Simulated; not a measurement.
# ZnPtC6N6, r2SCAN: a self-consistent calculation at fixed positions

Program: an electronic-structure code (development build), plane waves with its own PAW datasets. The cell is strained, with displaced atoms. It was generated, and needn't be a real material.

## Input

Lengths are in Å, energies in eV and positions fractional. Keys for the starting density, mixing and convergence are left out.

```yaml
crystal:
  lattice:
    - [-0.03410076, 5.31178195, 5.32805621]
    - [5.21542424, 0.0212238, 5.27273165]
    - [5.24592202, 5.28695517, -0.00927397]
  atoms:
    - { symbol: Zn, position: [0.4993923, 0.49601241, 0.50277697] }
    - { symbol: Pt, position: [0.00349567, 0.99292814, 0.00384903] }
    - { symbol: C, position: [0.19018821, 0.1949336, 0.80259556] }
    - { symbol: C, position: [0.81474078, 0.81078591, 0.18316312] }
    - { symbol: C, position: [0.81519508, 0.18782481, 0.18932846] }
    - { symbol: C, position: [0.19516953, 0.80628402, 0.81268227] }
    - { symbol: C, position: [0.19190462, 0.80566155, 0.19409214] }
    - { symbol: C, position: [0.79973554, 0.19685436, 0.81266888] }
    - { symbol: "N", position: [0.29765328, 0.29180142, 0.70607817] }
    - { symbol: "N", position: [0.7061729, 0.70637123, 0.2967602] }
    - { symbol: "N", position: [0.70437951, 0.29464384, 0.297428] }
    - { symbol: "N", position: [0.29685173, 0.69850832, 0.69782063] }
    - { symbol: "N", position: [0.29407718, 0.70879486, 0.29385492] }
    - { symbol: "N", position: [0.70090093, 0.29501386, 0.70526209] }
kpoints:
  mp_grid: { grid: [3, 3, 3], shift: [0.5, 0.0, 0.0] }
magnetization:
  spin_polarized: false
scf:
  occupations: { method: fermi_dirac, width: 0.0899 }
  lower_state_search: "off"
hamiltonian:
  pseudopotentials: { kind: paw }
  xc: r2scan
basis:
  ecutwfc: 500
```

## Result

- Free energy: -19675.9768 eV per cell, -1405.4269 eV per atom (its zero depends on the PAW datasets)
- Energy extrapolated to zero smearing: -19675.9768 eV per cell
- Valence electrons: 84
- k-points at the start of the run: 14
- Spin: not polarised

Electrons near each atom are the smooth valence density's integral over a sphere (radii in Å: Zn 1.40, Pt 1.40, C 1.06, N 1.02). The spheres may overlap, only waves up to 11 Å⁻¹ are summed, and the values aren't ionic charges.

| Atom | Electrons |
|---|---|
| Zn 1 | 11.33 |
| Pt 2 | 17.82 |
| C 3 | 4.95 |
| C 4 | 4.83 |
| C 5 | 4.82 |
| C 6 | 4.65 |
| C 7 | 5.07 |
| C 8 | 4.90 |
| N 9 | 5.53 |
| N 10 | 5.39 |
| N 11 | 5.41 |
| N 12 | 5.31 |
| N 13 | 5.57 |
| N 14 | 5.51 |

Long-wave Fourier components of the smooth valence density, as its integral over the cell times exp(-iG·r), in electrons:

| h k l | d, Å | Re | Im |
|---|---|---|---|
| 1 0 0 | 6.141 | 4.40 | -0.45 |
| 0 0 1 | 6.103 | 4.51 | -0.18 |
| 1 1 1 | 6.088 | 4.32 | -0.26 |
| 0 1 0 | 6.056 | 4.44 | 0.37 |
| 1 1 0 | 5.305 | 43.8 | 1.05 |
| 1 0 1 | 5.289 | 43.6 | -1.14 |
| 0 1 1 | 5.247 | 44.0 | -0.07 |
| 2 1 1 | 3.762 | 14.0 | -0.26 |
| 1 0 -1 | 3.754 | 14.4 | 1.06 |
| 0 1 -1 | 3.729 | 13.6 | 1.64 |
| 1 -1 0 | 3.726 | 13.9 | -1.13 |
| 1 1 2 | 3.724 | 14.4 | -0.44 |
| 1 2 1 | 3.708 | 14.2 | 0.53 |
| 2 1 0 | 3.213 | 2.90 | -0.23 |

This state isn't known to be the ground state.
